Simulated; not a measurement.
# O6Sr2CuTe, PBE: a self-consistent calculation at fixed positions

Program: an electronic-structure code (development build), plane waves with its own PAW datasets. The cell matches entry 1521260 of the Crystallography Open Database, at 0.992 times its volume per atom.

## Input

Lengths are in Å, energies in eV and positions fractional. Keys for the starting density, mixing and convergence are left out.

```yaml
crystal:
  lattice:
    - [0.0, 5.41551, 0.0]
    - [5.41551, 0.0, 0.0]
    - [2.707755, 2.707755, -4.221282]
  atoms:
    - { symbol: O, position: [0.206, 0.297, 0.0] }
    - { symbol: O, position: [0.297, 0.794, 0.0] }
    - { symbol: O, position: [0.794, 0.703, 0.0] }
    - { symbol: O, position: [0.703, 0.206, 0.0] }
    - { symbol: O, position: [0.28, 0.28, 0.44] }
    - { symbol: O, position: [0.72, 0.72, 0.56] }
    - { symbol: Sr, position: [0.75, 0.25, 0.5] }
    - { symbol: Sr, position: [0.25, 0.75, 0.5] }
    - { symbol: Cu, position: [0.0, 0.0, 0.0] }
    - { symbol: Te, position: [0.5, 0.5, 0.0] }
kpoints:
  mp_grid: { grid: [4, 4, 4], shift: [0.0, 0.0, 0.5] }
magnetization:
  spin_polarized: false
scf:
  occupations: { method: fermi_dirac, width: 0.0522 }
  lower_state_search: "off"
hamiltonian:
  pseudopotentials: { kind: paw }
  xc: pbe
basis:
  ecutwfc: 420
```

## Result

- Free energy: -24100.5797 eV per cell, -2410.0580 eV per atom (its zero depends on the PAW datasets)
- Energy extrapolated to zero smearing: -24100.5602 eV per cell
- Valence electrons: 91
- k-points at the start of the run: 12
- Spin: not polarised

Electrons near each atom are the smooth valence density's integral over a sphere (radii in Å: O 0.95, Sr 1.40, Cu 1.40, Te 1.40). The spheres may overlap, only waves up to 11 Å⁻¹ are summed, and the values aren't ionic charges.

| Atom | Electrons |
|---|---|
| O 1 | 5.76 |
| O 2 | 5.76 |
| O 3 | 5.76 |
| O 4 | 5.76 |
| O 5 | 5.78 |
| O 6 | 5.78 |
| Sr 7 | 8.03 |
| Sr 8 | 8.03 |
| Cu 9 | 18.97 |
| Te 10 | 15.60 |

Long-wave Fourier components of the smooth valence density, as its integral over the cell times exp(-iG·r), in electrons:

| h k l | d, Å | Re | Im |
|---|---|---|---|
| 0 1 0 | 4.558 | 2.37 | 0.00 |
| 0 1 1 | 4.558 | 2.37 | 0.00 |
| 1 0 0 | 4.558 | 2.37 | 0.00 |
| 1 0 1 | 4.558 | 2.37 | 0.00 |
| 0 0 1 | 4.221 | 26.2 | 0.00 |
| 1 1 1 | 3.829 | 23.3 | 0.00 |
| 1 -1 0 | 3.829 | 23.3 | 0.00 |
| 1 1 0 | 2.836 | 21.9 | 0.00 |
| 1 1 2 | 2.836 | 21.9 | 0.00 |
| 1 -1 1 | 2.836 | 21.9 | 0.00 |
| 1 -1 -1 | 2.836 | 21.9 | 0.00 |
| 0 2 1 | 2.708 | 24.6 | 0.00 |
| 2 0 1 | 2.708 | 24.6 | 0.00 |
| 0 1 2 | 2.497 | 9.50 | 0.00 |

This state isn't known to be the ground state.
